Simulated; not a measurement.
# LuH2, PBE: a self-consistent calculation at fixed positions

Program: an electronic-structure code (development build), plane waves with its own PAW datasets. The cell is strained, with displaced atoms. It was generated, and needn't be a real material.

## Input

Lengths are in Å, energies in eV and positions fractional. Keys for the starting density, mixing and convergence are left out.

```yaml
crystal:
  lattice:
    - [0.052854, 2.463447, 2.455233]
    - [2.532262, -0.001888, 2.509975]
    - [2.519206, 2.505134, 0.011167]
  atoms:
    - { symbol: Lu, position: [0.016736, 0.991717, 0.917676] }
    - { symbol: H, position: [0.264968, 0.271309, 0.310927] }
    - { symbol: H, position: [0.714225, 0.80095, 0.690485] }
kpoints:
  mp_grid: { grid: [6, 6, 6], shift: [0.5, 0.0, 0.0] }
magnetization:
  spin_polarized: false
scf:
  occupations: { method: fermi_dirac }
  lower_state_search: "off"
hamiltonian:
  pseudopotentials: { kind: paw }
  xc: pbe
basis:
  ecutwfc: 420
```

## Result

- Free energy: -14765.4145 eV per cell, -4921.8048 eV per atom (its zero depends on the PAW datasets)
- Energy extrapolated to zero smearing: -14765.4045 eV per cell
- Valence electrons: 27
- k-points at the start of the run: 108
- Spin: not polarised

Electrons near each atom are the smooth valence density's integral over a sphere (radii in Å: Lu 1.40, H 0.66). The spheres may overlap, only waves up to 11 Å⁻¹ are summed, and the values aren't ionic charges.

| Atom | Electrons |
|---|---|
| Lu 1 | 23.08 |
| H 2 | 0.75 |
| H 3 | 0.72 |

Long-wave Fourier components of the smooth valence density, as its integral over the cell times exp(-iG·r), in electrons:

| h k l | d, Å | Re | Im |
|---|---|---|---|
| 0 1 0 | 2.898 | 16.9 | 0.84 |
| 1 1 1 | 2.895 | 15.6 | 7.44 |
| 0 0 1 | 2.878 | 14.0 | 8.25 |
| 1 0 0 | 2.814 | 16.2 | -1.75 |
| 0 1 1 | 2.498 | 11.7 | 8.56 |
| 1 0 1 | 2.485 | 12.8 | 6.04 |
| 1 1 0 | 2.476 | 13.9 | -0.60 |
| 1 2 1 | 1.783 | 10.4 | 5.17 |
| 1 1 2 | 1.776 | 6.69 | 9.03 |
| 0 1 -1 | 1.770 | 10.5 | -5.05 |
| 1 -1 0 | 1.748 | 11.4 | -1.46 |
| 2 1 1 | 1.738 | 10.7 | 3.70 |
| 1 0 -1 | 1.736 | 9.42 | -6.13 |
| 1 2 2 | 1.520 | 4.16 | 7.65 |

This state isn't known to be the ground state.
